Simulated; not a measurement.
# TiAs, PBE: a self-consistent calculation at fixed positions

Program: an electronic-structure code (development build), plane waves with its own PAW datasets. The cell is a known structure type with other elements put in, then strained and with its atoms displaced. It was generated, and needn't be a real material.

## Input

Lengths are in Å, energies in eV and positions fractional. Keys for the starting density, mixing and convergence are left out.

```yaml
crystal:
  lattice:
    - [0.02102, 2.660001, 2.680738]
    - [2.660852, 0.037071, 2.664687]
    - [2.723495, 2.706593, -0.025572]
  atoms:
    - { symbol: Ti, position: [0.029862, 0.978279, 0.958854] }
    - { symbol: As, position: [0.418518, 0.539297, 0.503612] }
kpoints:
  mp_grid: { grid: [6, 6, 6], shift: [0.0, 0.0, 0.5] }
magnetization:
  spin_polarized: false
scf:
  occupations: { method: fermi_dirac }
  lower_state_search: "off"
hamiltonian:
  pseudopotentials: { kind: paw }
  xc: pbe
basis:
  ecutwfc: 420
```

## Result

- Free energy: -7357.0652 eV per cell, -3678.5326 eV per atom (its zero depends on the PAW datasets)
- Energy extrapolated to zero smearing: -7357.0328 eV per cell
- Valence electrons: 27
- k-points at the start of the run: 108
- Spin: not polarised

Electrons near each atom are the smooth valence density's integral over a sphere (radii in Å: Ti 1.40, As 1.40). The spheres may overlap, only waves up to 11 Å⁻¹ are summed, and the values aren't ionic charges.

| Atom | Electrons |
|---|---|
| Ti 1 | 10.84 |
| As 2 | 14.33 |

Long-wave Fourier components of the smooth valence density, as its integral over the cell times exp(-iG·r), in electrons:

| h k l | d, Å | Re | Im |
|---|---|---|---|
| 0 0 1 | 3.143 | -3.14 | 2.19 |
| 1 1 1 | 3.104 | -2.74 | -0.95 |
| 1 0 0 | 3.071 | -1.66 | -6.48 |
| 0 1 0 | 3.047 | -2.61 | 3.53 |
| 1 1 0 | 2.685 | 15.6 | 2.08 |
| 0 1 1 | 2.680 | 15.0 | 0.08 |
| 1 0 1 | 2.664 | 14.7 | 4.79 |
| 1 1 2 | 1.920 | 10.7 | 3.52 |
| 1 0 -1 | 1.912 | 9.96 | 1.51 |
| 0 1 -1 | 1.894 | 11.0 | -2.05 |
| 2 1 1 | 1.888 | 9.38 | 4.70 |
| 1 2 1 | 1.883 | 10.9 | 1.46 |
| 1 -1 0 | 1.861 | 8.96 | 3.16 |
| 0 1 2 | 1.637 | -2.53 | 3.79 |

This state isn't known to be the ground state.
